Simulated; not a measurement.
# Y2O2Ca2, r2SCAN: a self-consistent calculation at fixed positions

Program: an electronic-structure code (development build), plane waves with its own PAW datasets. The cell is a known structure type with other elements put in, at an estimated volume, with no exact symmetry. It was generated, and needn't be a real material.

## Input

Lengths are in Å, energies in eV and positions fractional. Keys for the starting density, mixing and convergence are left out.

```yaml
crystal:
  lattice:
    - [3.90693489, 0.03943282, -0.01531044]
    - [0.03943282, 3.9851613, 0.10530247]
    - [-0.02882142, 0.19822012, 7.43705227]
  atoms:
    - { symbol: "Y", position: [0.000328, 0.485559, 0.168969] }
    - { symbol: "Y", position: [0.499443, 0.012778, 0.837627] }
    - { symbol: O, position: [0.008167, 0.999815, 0.993035] }
    - { symbol: O, position: [0.465752, 0.509761, 0.001741] }
    - { symbol: Ca, position: [0.97044, 0.496305, 0.599324] }
    - { symbol: Ca, position: [0.524808, 0.000553, 0.35166] }
kpoints:
  mp_grid: { grid: [5, 5, 3], shift: [0.5, 0.5, 0.0] }
magnetization:
  spin_polarized: false
scf:
  occupations: { method: gaussian, width: 0.0228 }
  lower_state_search: "off"
hamiltonian:
  pseudopotentials: { kind: paw }
  xc: r2scan
basis:
  ecutwfc: 500
```

## Result

- Free energy: -12503.1696 eV per cell, -2083.8616 eV per atom (its zero depends on the PAW datasets)
- Energy extrapolated to zero smearing: -12503.1691 eV per cell
- Valence electrons: 54
- k-points at the start of the run: 38
- Spin: not polarised

Electrons near each atom are the smooth valence density's integral over a sphere (radii in Å: Y 1.40, O 0.95, Ca 1.40). The spheres may overlap, only waves up to 11 Å⁻¹ are summed, and the values aren't ionic charges.

| Atom | Electrons |
|---|---|
| Y 1 | 9.02 |
| Y 2 | 8.97 |
| O 3 | 5.71 |
| O 4 | 5.71 |
| Ca 5 | 8.59 |
| Ca 6 | 8.65 |

Long-wave Fourier components of the smooth valence density, as its integral over the cell times exp(-iG·r), in electrons:

| h k l | d, Å | Re | Im |
|---|---|---|---|
| 0 0 1 | 7.429 | 8.46 | -1.96 |
| 0 1 0 | 3.980 | 0.05 | -0.97 |
| 1 0 0 | 3.906 | 0.03 | 0.85 |
| 0 0 2 | 3.715 | 4.25 | 0.72 |
| 0 1 1 | 3.589 | 1.55 | 2.23 |
| 1 0 -1 | 3.470 | -1.46 | -1.00 |
| 1 0 1 | 3.445 | -1.26 | -4.62 |
| 0 1 -1 | 3.433 | 1.52 | -2.27 |
| 1 1 0 | 2.817 | -11.2 | 0.15 |
| 0 1 2 | 2.791 | -2.96 | 19.4 |
| 1 -1 0 | 2.760 | -11.1 | 0.94 |
| 1 0 -2 | 2.703 | 2.65 | 16.2 |
| 1 0 2 | 2.680 | 2.94 | -18.1 |
| 1 1 1 | 2.662 | 11.1 | 2.05 |

This state isn't known to be the ground state.
